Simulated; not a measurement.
# S8Mo6Sc, PBE: a self-consistent calculation at fixed positions

Program: an electronic-structure code (development build), plane waves with its own PAW datasets. The cell is a known structure type with other elements put in, then strained and with its atoms displaced. It was generated, and needn't be a real material.

## Input

Lengths are in Å, energies in eV and positions fractional. Keys for the starting density, mixing and convergence are left out.

```yaml
crystal:
  lattice:
    - [6.413973, -0.046909, 0.022327]
    - [0.023165, 6.370212, -0.083417]
    - [0.091889, -0.01532, 6.603368]
  atoms:
    - { symbol: S, position: [0.258634, 0.214315, 0.198912] }
    - { symbol: S, position: [0.764105, 0.795493, 0.724573] }
    - { symbol: S, position: [0.373152, 0.150354, 0.761553] }
    - { symbol: S, position: [0.7561, 0.396321, 0.127401] }
    - { symbol: S, position: [0.092129, 0.742312, 0.389936] }
    - { symbol: S, position: [0.615106, 0.857897, 0.257322] }
    - { symbol: S, position: [0.167006, 0.63804, 0.875405] }
    - { symbol: S, position: [0.911113, 0.279507, 0.651106] }
    - { symbol: Mo, position: [0.189867, 0.402556, 0.602919] }
    - { symbol: Mo, position: [0.533041, 0.221798, 0.447605] }
    - { symbol: Mo, position: [0.422924, 0.580277, 0.250946] }
    - { symbol: Mo, position: [0.775682, 0.55709, 0.446881] }
    - { symbol: Mo, position: [0.417988, 0.75956, 0.605465] }
    - { symbol: Mo, position: [0.594323, 0.440779, 0.748915] }
    - { symbol: Sc, position: [0.001376, 0.993438, 0.005158] }
kpoints:
  mp_grid: { grid: [3, 3, 3], shift: [0.0, 0.0, 0.5] }
magnetization:
  spin_polarized: false
scf:
  occupations: { method: fermi_dirac }
  lower_state_search: "off"
hamiltonian:
  pseudopotentials: { kind: paw }
  xc: pbe
basis:
  ecutwfc: 420
```

## Result

- Free energy: -39094.5927 eV per cell, -2606.3062 eV per atom (its zero depends on the PAW datasets)
- Energy extrapolated to zero smearing: -39094.5083 eV per cell
- Valence electrons: 143
- k-points at the start of the run: 14
- Spin: not polarised

Electrons near each atom are the smooth valence density's integral over a sphere (radii in Å: S 1.32, Mo 1.40, Sc 1.40). The spheres may overlap, only waves up to 11 Å⁻¹ are summed, and the values aren't ionic charges.

| Atom | Electrons |
|---|---|
| S 1 | 5.40 |
| S 2 | 5.57 |
| S 3 | 5.74 |
| S 4 | 5.44 |
| S 5 | 5.49 |
| S 6 | 5.64 |
| S 7 | 5.43 |
| S 8 | 6.11 |
| Mo 9 | 13.50 |
| Mo 10 | 13.00 |
| Mo 11 | 13.02 |
| Mo 12 | 13.34 |
| Mo 13 | 12.94 |
| Mo 14 | 13.25 |
| Sc 15 | 9.32 |

Long-wave Fourier components of the smooth valence density, as its integral over the cell times exp(-iG·r), in electrons:

| h k l | d, Å | Re | Im |
|---|---|---|---|
| 0 0 1 | 6.602 | -32.0 | 7.55 |
| 1 0 0 | 6.413 | -23.3 | -1.47 |
| 0 1 0 | 6.370 | -30.7 | -0.07 |
| 1 0 1 | 4.641 | 19.8 | 1.01 |
| 0 1 -1 | 4.620 | 14.4 | 3.56 |
| 1 0 -1 | 4.561 | 15.0 | -4.14 |
| 0 1 1 | 4.550 | 23.6 | -2.46 |
| 1 -1 0 | 4.527 | 12.0 | -4.43 |
| 1 1 0 | 4.512 | 11.0 | -3.62 |
| 1 -1 1 | 3.775 | 8.69 | -0.62 |
| 1 1 1 | 3.727 | 14.7 | -0.66 |
| 1 1 -1 | 3.723 | 12.0 | 3.11 |
| 1 -1 -1 | 3.694 | 11.8 | 3.58 |
| 0 0 2 | 3.301 | -4.30 | -8.52 |

This state isn't known to be the ground state.
